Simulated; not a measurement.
# K2PdCl3, PBE: a self-consistent calculation at fixed positions

Program: an electronic-structure code (development build), plane waves with its own PAW datasets. The cell is a crystal's, with a point defect. It was generated, and needn't be a real material.

## Input

Lengths are in Å, energies in eV and positions fractional. Keys for the starting density, mixing and convergence are left out.

```yaml
crystal:
  lattice:
    - [7.01241, 0.000727, 0.009916]
    - [0.000727, 6.96737, -0.012809]
    - [0.005775, -0.00746, 4.074167]
  atoms:
    - { symbol: K, position: [0.999977, 0.491347, 0.512008] }
    - { symbol: K, position: [0.502165, 0.007704, 0.504022] }
    - { symbol: Pd, position: [0.984093, 0.006684, 0.997011] }
    - { symbol: Cl, position: [0.22332, 0.21249, 0.003262] }
    - { symbol: Cl, position: [0.757929, 0.772268, 0.995798] }
    - { symbol: Cl, position: [0.221307, 0.765046, 0.012165] }
kpoints:
  mp_grid: { grid: [3, 3, 5], shift: [0.0, 0.0, 0.0] }
magnetization:
  spin_polarized: false
scf:
  occupations: { method: fermi_dirac, width: 0.0246 }
  lower_state_search: "off"
hamiltonian:
  pseudopotentials: { kind: paw }
  xc: pbe
basis:
  ecutwfc: 420
```

## Result

- Free energy: -13293.8452 eV per cell, -2215.6409 eV per atom (its zero depends on the PAW datasets)
- Energy extrapolated to zero smearing: -13293.8392 eV per cell
- Valence electrons: 57
- k-points at the start of the run: 23
- Spin: not polarised

Electrons near each atom are the smooth valence density's integral over a sphere (radii in Å: K 1.40, Pd 1.40, Cl 1.28). The spheres may overlap, only waves up to 11 Å⁻¹ are summed, and the values aren't ionic charges.

| Atom | Electrons |
|---|---|
| K 1 | 7.81 |
| K 2 | 7.82 |
| Pd 3 | 17.40 |
| Cl 4 | 6.33 |
| Cl 5 | 6.29 |
| Cl 6 | 6.24 |

Long-wave Fourier components of the smooth valence density, as its integral over the cell times exp(-iG·r), in electrons:

| h k l | d, Å | Re | Im |
|---|---|---|---|
| 1 0 0 | 7.012 | 18.9 | -4.43 |
| 0 1 0 | 6.967 | 19.4 | 4.98 |
| 1 1 0 | 4.943 | -3.73 | 0.28 |
| 1 -1 0 | 4.942 | 6.97 | 1.04 |
| 0 0 1 | 4.074 | 16.0 | 0.55 |
| 1 0 1 | 3.527 | 14.0 | -2.47 |
| 0 1 -1 | 3.523 | 14.7 | 4.44 |
| 1 0 -1 | 3.518 | 15.1 | -3.39 |
| 0 1 1 | 3.511 | 15.0 | 4.26 |
| 2 0 0 | 3.506 | 11.8 | -0.01 |
| 0 2 0 | 3.484 | 12.2 | -1.05 |
| 1 -1 1 | 3.151 | 26.1 | 0.70 |
| 1 1 -1 | 3.145 | 19.1 | 0.84 |
| 1 1 1 | 3.143 | 19.0 | -0.40 |

This state isn't known to be the ground state.
